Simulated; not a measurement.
# ScV2O8K3, r2SCAN: a self-consistent calculation at fixed positions

Program: an electronic-structure code (development build), plane waves with its own PAW datasets. The cell is strained, with displaced atoms. It was generated, and needn't be a real material.

## Input

Lengths are in Å, energies in eV and positions fractional. Keys for the starting density, mixing and convergence are left out.

```yaml
crystal:
  lattice:
    - [5.64655271, -0.0775873, -0.10844328]
    - [-2.89046897, 5.15775915, -0.03906841]
    - [-0.1406312, -0.13969585, 7.17686907]
  atoms:
    - { symbol: Sc, position: [0.98629143, 0.98211182, 0.49462669] }
    - { symbol: V, position: [0.66933812, 0.32928609, 0.74115462] }
    - { symbol: V, position: [0.33119755, 0.67033133, 0.25868662] }
    - { symbol: O, position: [0.66109282, 0.32331026, 0.9731601] }
    - { symbol: O, position: [0.32614374, 0.64735503, 0.02417078] }
    - { symbol: O, position: [0.34238833, 0.1714463, 0.66998219] }
    - { symbol: O, position: [0.83365964, 0.16624162, 0.66437104] }
    - { symbol: O, position: [0.83569351, 0.66835582, 0.66320769] }
    - { symbol: O, position: [0.15957572, 0.33746737, 0.33262432] }
    - { symbol: O, position: [0.17291864, 0.83156786, 0.33258002] }
    - { symbol: O, position: [0.66045497, 0.82851515, 0.32974438] }
    - { symbol: K, position: [0.67260787, 0.32601723, 0.3158864] }
    - { symbol: K, position: [0.34167267, 0.6720322, 0.69504925] }
    - { symbol: K, position: [0.99937463, 0.00229582, 0.00765461] }
kpoints:
  mp_grid: { grid: [4, 4, 3], shift: [0.0, 0.5, 0.0] }
magnetization:
  spin_polarized: false
scf:
  occupations: { method: gaussian, width: 0.0122 }
  lower_state_search: "off"
hamiltonian:
  pseudopotentials: { kind: paw }
  xc: r2scan
basis:
  ecutwfc: 500
```

## Result

- Free energy: -17168.1338 eV per cell, -1226.2953 eV per atom (its zero depends on the PAW datasets)
- Energy extrapolated to zero smearing: -17168.1338 eV per cell
- Valence electrons: 112
- k-points at the start of the run: 24
- Spin: not polarised

Electrons near each atom are the smooth valence density's integral over a sphere (radii in Å: Sc 1.40, V 1.40, O 0.95, K 1.40). The spheres may overlap, only waves up to 11 Å⁻¹ are summed, and the values aren't ionic charges.

| Atom | Electrons |
|---|---|
| Sc 1 | 10.16 |
| V 2 | 14.76 |
| V 3 | 14.90 |
| O 4 | 5.71 |
| O 5 | 5.70 |
| O 6 | 5.82 |
| O 7 | 5.77 |
| O 8 | 5.73 |
| O 9 | 5.71 |
| O 10 | 5.81 |
| O 11 | 5.87 |
| K 12 | 7.90 |
| K 13 | 7.91 |
| K 14 | 7.81 |

Long-wave Fourier components of the smooth valence density, as its integral over the cell times exp(-iG·r), in electrons:

| h k l | d, Å | Re | Im |
|---|---|---|---|
| 0 0 1 | 7.169 | -14.7 | -0.51 |
| 0 1 0 | 5.115 | -1.91 | 0.39 |
| 1 -1 0 | 5.000 | -3.66 | 0.90 |
| 1 0 0 | 4.883 | -2.15 | 0.89 |
| 0 1 -1 | 4.242 | -22.8 | -0.79 |
| 1 0 -1 | 4.138 | 9.99 | -0.27 |
| 1 -1 -1 | 4.133 | -21.8 | 0.63 |
| 0 1 1 | 4.090 | 9.81 | -1.52 |
| 1 -1 1 | 4.070 | 10.7 | 0.80 |
| 1 0 1 | 3.940 | -22.2 | -2.72 |
| 0 0 2 | 3.584 | -19.2 | 0.39 |
| 0 1 -2 | 2.990 | 15.2 | 0.08 |
| 1 0 -2 | 2.965 | 16.2 | 1.16 |
| 1 -2 0 | 2.955 | 36.9 | -2.87 |

This state isn't known to be the ground state.
